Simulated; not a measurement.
# InCsRb2F6, a composed functional: a self-consistent calculation at fixed positions

Program: an electronic-structure code (development build), plane waves with its own PAW datasets. The cell is a slab in vacuum. It was generated, and needn't be a real material.

## Input

Lengths are in Å, energies in eV and positions fractional. Keys for the starting density, mixing and convergence are left out.

```yaml
crystal:
  lattice:
    - [6.656349, 0.0, 0.0]
    - [-3.343492, -5.741953, 0.0]
    - [0.0, 0.0, 21.18602489]
  atoms:
    - { symbol: In, position: [0.208495, 0.809932, 0.5332392] }
    - { symbol: Cs, position: [0.540433, 0.462368, 0.40120787] }
    - { symbol: Rb, position: [0.530692, 0.477555, 0.59594278] }
    - { symbol: Rb, position: [0.884218, 0.145885, 0.46751691] }
    - { symbol: F, position: [0.414215, 0.684391, 0.47785375] }
    - { symbol: F, position: [0.930567, 0.638035, 0.46642562] }
    - { symbol: F, position: [0.029363, 0.963641, 0.57867587] }
    - { symbol: F, position: [0.494072, 0.999784, 0.59879213] }
    - { symbol: F, position: [0.073417, 0.540459, 0.5855409] }
    - { symbol: F, position: [0.360043, 0.092852, 0.47779729] }
kpoints:
  mp_grid: { grid: [3, 3, 1], shift: [0.0, 0.5, 0.0] }
magnetization:
  spin_polarized: false
scf:
  occupations: { method: cold, width: 0.1387 }
  lower_state_search: "off"
hamiltonian:
  pseudopotentials: { kind: paw }
  xc:
    exchange: { pbe: { weight: 1.0, kappa: 1.011, mu: 0.1027 } }
    correlation: pbe
efield:
  axis: 3
  dipole_correction: true
  amplitude: -0.287
basis:
  ecutwfc: 420
```

## Result

- Free energy: -22237.8085 eV per cell, -2223.7809 eV per atom (its zero depends on the PAW datasets)
- Energy extrapolated to zero smearing: -22237.8085 eV per cell
- Valence electrons: 82
- k-points at the start of the run: 5
- Spin: not polarised

Electrons near each atom are the smooth valence density's integral over a sphere (radii in Å: In 1.40, Cs 1.40, Rb 1.40, F 0.96). The spheres may overlap, only waves up to 11 Å⁻¹ are summed, and the values aren't ionic charges.

| Atom | Electrons |
|---|---|
| In 1 | 11.80 |
| Cs 2 | 6.72 |
| Rb 3 | 7.42 |
| Rb 4 | 7.42 |
| F 5 | 6.67 |
| F 6 | 6.68 |
| F 7 | 6.65 |
| F 8 | 6.64 |
| F 9 | 6.72 |
| F 10 | 6.71 |

Long-wave Fourier components of the smooth valence density, as its integral over the cell times exp(-iG·r), in electrons:

| h k l | d, Å | Re | Im |
|---|---|---|---|
| 0 0 1 | 21.186 | -74.1 | 8.64 |
| 0 0 2 | 10.593 | 53.5 | -13.9 |
| 0 0 3 | 7.062 | -27.9 | 13.5 |
| 1 -1 0 | 5.766 | -7.51 | -12.8 |
| 1 0 0 | 5.752 | -3.10 | -13.1 |
| 0 1 0 | 5.742 | 0.56 | 12.8 |
| 1 -1 1 | 5.563 | 9.47 | 6.41 |
| 1 -1 -1 | 5.563 | 6.49 | 16.5 |
| 1 0 1 | 5.551 | 6.10 | 14.5 |
| 1 0 -1 | 5.551 | -3.53 | 11.0 |
| 0 1 1 | 5.542 | -5.25 | -8.53 |
| 0 1 -1 | 5.542 | 1.85 | -16.6 |
| 0 0 4 | 5.296 | 5.76 | -7.19 |
| 1 -1 2 | 5.064 | -11.9 | 0.13 |

This state isn't known to be the ground state.
